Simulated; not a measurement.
# Ge4Ca2Be4, PBE with spin-orbit coupling: a self-consistent calculation at fixed positions

Program: an electronic-structure code (development build), plane waves with its own PAW datasets. The cell is strained, with displaced atoms. It was generated, and needn't be a real material.

## Input

Lengths are in Å, energies in eV and positions fractional. Keys for the starting density, mixing and convergence are left out.

```yaml
crystal:
  lattice:
    - [3.973737, 0.002026, -0.020493]
    - [0.002026, 3.96413, -0.000482]
    - [-0.050569, -0.001191, 9.940574]
  atoms:
    - { symbol: Ge, position: [0.276549, 0.266564, 0.374076] }
    - { symbol: Ge, position: [0.764047, 0.745165, 0.609572] }
    - { symbol: Ca, position: [0.241354, 0.217804, 0.761937] }
    - { symbol: Ca, position: [0.716106, 0.767127, 0.245419] }
    - { symbol: Be, position: [0.261402, 0.237333, 0.118798] }
    - { symbol: Be, position: [0.771617, 0.766905, 0.901596] }
    - { symbol: Ge, position: [0.781774, 0.269118, 0.994674] }
    - { symbol: Ge, position: [0.234836, 0.748293, 0.993739] }
    - { symbol: Be, position: [0.710656, 0.294463, 0.49866] }
    - { symbol: Be, position: [0.236898, 0.782808, 0.493542] }
kpoints:
  mp_grid: { grid: [5, 5, 2], shift: [0.0, 0.0, 0.0] }
magnetization:
  noncollinear: true
  spin_orbit: true
scf:
  occupations: { method: fermi_dirac }
hamiltonian:
  pseudopotentials: { kind: paw_fr }
  xc: pbe
basis:
  ecutwfc: 420
```

## Result

- Free energy: -21185.9711 eV per cell, -2118.5971 eV per atom (its zero depends on the PAW datasets)
- Energy extrapolated to zero smearing: -21185.9345 eV per cell
- Valence electrons: 84
- k-points at the start of the run: 26
- Spin: spinor wavefunctions, with every site's spin moment under 0.01 μB

Electrons near each atom are the smooth valence density's integral over a sphere (radii in Å: Ge 1.40, Ca 1.40, Be 1.31). The spheres may overlap, only waves up to 11 Å⁻¹ are summed, and the values aren't ionic charges.

| Atom | Electrons |
|---|---|
| Ge 1 | 13.22 |
| Ge 2 | 13.19 |
| Ca 3 | 8.53 |
| Ca 4 | 8.56 |
| Be 5 | 2.06 |
| Be 6 | 2.41 |
| Ge 7 | 13.34 |
| Ge 8 | 13.35 |
| Be 9 | 2.14 |
| Be 10 | 2.02 |

Long-wave Fourier components of the smooth valence density, as its integral over the cell times exp(-iG·r), in electrons:

| h k l | d, Å | Re | Im |
|---|---|---|---|
| 0 0 1 | 9.940 | 7.16 | -0.34 |
| 0 0 2 | 4.970 | 13.8 | 2.76 |
| 1 0 0 | 3.974 | 1.20 | -0.19 |
| 0 1 0 | 3.964 | -0.68 | 0.29 |
| 1 0 -1 | 3.703 | 6.56 | -5.09 |
| 0 1 -1 | 3.682 | 2.83 | -2.11 |
| 0 1 1 | 3.682 | -2.87 | 0.24 |
| 1 0 1 | 3.677 | 1.21 | 2.70 |
| 0 0 3 | 3.313 | 28.6 | 4.32 |
| 1 0 -2 | 3.119 | -15.7 | 4.14 |
| 0 1 -2 | 3.099 | -22.4 | 2.79 |
| 0 1 2 | 3.099 | 16.2 | 1.47 |
| 1 0 2 | 3.088 | 23.4 | 0.06 |
| 1 1 0 | 2.808 | -10.4 | -0.77 |

This state isn't known to be the ground state.
